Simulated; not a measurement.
# BaTiCl3, a composed functional: a self-consistent calculation at fixed positions

Program: an electronic-structure code (development build), plane waves with its own PAW datasets. The cell is a known structure type with other elements put in, at an estimated volume. It was generated, and needn't be a real material.

## Input

Lengths are in Å, energies in eV and positions fractional. Keys for the starting density, mixing and convergence are left out.

```yaml
crystal:
  lattice:
    - [4.78901987, 0.0, 0.0]
    - [0.01370643, 4.78899601, 0.0]
    - [0.01370643, 0.01367064, 4.78898407]
  atoms:
    - { symbol: Ba, position: [0.0, 0.0, 0.0], spin: 0.0 }
    - { symbol: Ti, position: [0.4893, 0.4893, 0.4893], spin: 1.0 }
    - { symbol: Cl, position: [0.5113, 0.5113, 0.02], spin: 0.0 }
    - { symbol: Cl, position: [0.02, 0.5113, 0.5113], spin: 0.0 }
    - { symbol: Cl, position: [0.5113, 0.02, 0.5113], spin: 0.0 }
kpoints:
  mp_grid: { grid: [4, 4, 4], shift: [0, 0, 0] }
magnetization:
  spin_polarized: true
scf:
  occupations: { method: fermi_dirac }
hamiltonian:
  pseudopotentials: { kind: paw }
  xc:
    exchange: pbe
    correlation: pbe
    exx: { coeff: 0.431, omega: 0.132 }
basis:
  ecutwfc: 420
```

## Result

- Free energy: -11707.4168 eV per cell, -2341.4834 eV per atom (its zero depends on the PAW datasets)
- Energy extrapolated to zero smearing: -11707.4123 eV per cell
- Valence electrons: 43
- k-points at the start of the run: 13
- Spin: collinear
- Total spin moment of the cell: about 3.0 μB

Electrons near each atom are the smooth valence density's integral over a sphere (radii in Å: Ba 1.40, Ti 1.40, Cl 1.28). The spheres may overlap, only waves up to 11 Å⁻¹ are summed, and the values aren't ionic charges. The spin moments are the program's own, from other spheres that don't overlap.

| Atom | Electrons | Spin moment, μB |
|---|---|---|
| Ba 1 | 7.28 | 0.06 |
| Ti 2 | 11.54 | 1.71 |
| Cl 3 | 6.42 | 0.03 |
| Cl 4 | 6.42 | 0.03 |
| Cl 5 | 6.42 | 0.03 |

Long-wave Fourier components of the smooth valence density, as its integral over the cell times exp(-iG·r), in electrons:

| h k l | d, Å | Re | Im |
|---|---|---|---|
| 0 0 1 | 4.789 | -9.06 | -0.57 |
| 1 0 0 | 4.789 | -9.06 | -0.57 |
| 0 1 0 | 4.789 | -9.06 | -0.57 |
| 0 1 1 | 3.391 | 8.21 | 2.18 |
| 1 0 1 | 3.391 | 8.21 | 2.18 |
| 1 1 0 | 3.391 | 8.21 | 2.18 |
| 1 0 -1 | 3.381 | 8.17 | 0.00 |
| 0 1 -1 | 3.381 | 8.17 | 0.00 |
| 1 -1 0 | 3.381 | 8.17 | 0.00 |
| 1 1 1 | 2.773 | 5.11 | -3.99 |
| 1 1 -1 | 2.762 | 5.20 | -1.34 |
| 1 -1 1 | 2.762 | 5.20 | -1.34 |
| 1 -1 -1 | 2.762 | 5.20 | 1.34 |
| 0 0 2 | 2.394 | 14.9 | -0.41 |

This state isn't known to be the ground state.
